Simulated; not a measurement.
# YS2Rb, r2SCAN: a self-consistent calculation at fixed positions

Program: an electronic-structure code (development build), plane waves with its own PAW datasets. The cell is a known structure type with other elements put in, then strained and with its atoms displaced. It was generated, and needn't be a real material.

## Input

Lengths are in Å, energies in eV and positions fractional. Keys for the starting density, mixing and convergence are left out.

```yaml
crystal:
  lattice:
    - [4.248196, 0.007629, -0.005466]
    - [-2.11749, 3.675545, 0.008285]
    - [-2.13162, 1.234044, 7.460226]
  atoms:
    - { symbol: "Y", position: [0.498427, 0.490336, 0.508036] }
    - { symbol: S, position: [0.263154, 0.756272, 0.712697] }
    - { symbol: S, position: [0.757796, 0.233024, 0.293724] }
    - { symbol: Rb, position: [0.998259, 0.009927, 0.996264] }
kpoints:
  mp_grid: { grid: [5, 5, 3], shift: [0.0, 0.5, 0.0] }
magnetization:
  spin_polarized: false
scf:
  occupations: { method: fermi_dirac, width: 0.0141 }
  lower_state_search: "off"
hamiltonian:
  pseudopotentials: { kind: paw }
  xc: r2scan
basis:
  ecutwfc: 500
```

## Result

- Free energy: -8957.6650 eV per cell, -2239.4162 eV per atom (its zero depends on the PAW datasets)
- Energy extrapolated to zero smearing: -8957.6650 eV per cell
- Valence electrons: 32
- k-points at the start of the run: 38
- Spin: not polarised

Electrons near each atom are the smooth valence density's integral over a sphere (radii in Å: Y 1.40, S 1.32, Rb 1.40). The spheres may overlap, only waves up to 11 Å⁻¹ are summed, and the values aren't ionic charges.

| Atom | Electrons |
|---|---|
| Y 1 | 8.61 |
| S 2 | 5.36 |
| S 3 | 5.32 |
| Rb 4 | 7.49 |

Long-wave Fourier components of the smooth valence density, as the integral over the cell of the density times exp(-iG·r), in electrons:

| h k l | d, Å | Re | Im |
|---|---|---|---|
| 0 0 1 | 7.456 | -4.36 | 0.68 |
| 0 0 2 | 3.728 | 5.21 | -0.14 |
| 1 0 0 | 3.635 | -1.16 | -0.01 |
| 0 1 0 | 3.629 | -0.50 | -0.67 |
| 1 -1 -1 | 3.627 | 0.39 | 0.15 |
| 1 0 -1 | 3.501 | 4.44 | 0.61 |
| 0 1 1 | 3.498 | 4.29 | -0.22 |
| 1 -1 0 | 3.486 | 4.20 | 0.74 |
| 1 0 1 | 3.076 | 15.1 | -0.55 |
| 1 -1 -2 | 3.075 | 14.7 | 0.07 |
| 0 1 -1 | 3.069 | 14.9 | 0.51 |
| 0 1 2 | 2.846 | 1.08 | 0.11 |
| 1 0 -2 | 2.845 | 1.49 | -0.75 |
| 1 -1 1 | 2.834 | 0.50 | 0.67 |

This state isn't known to be the ground state.
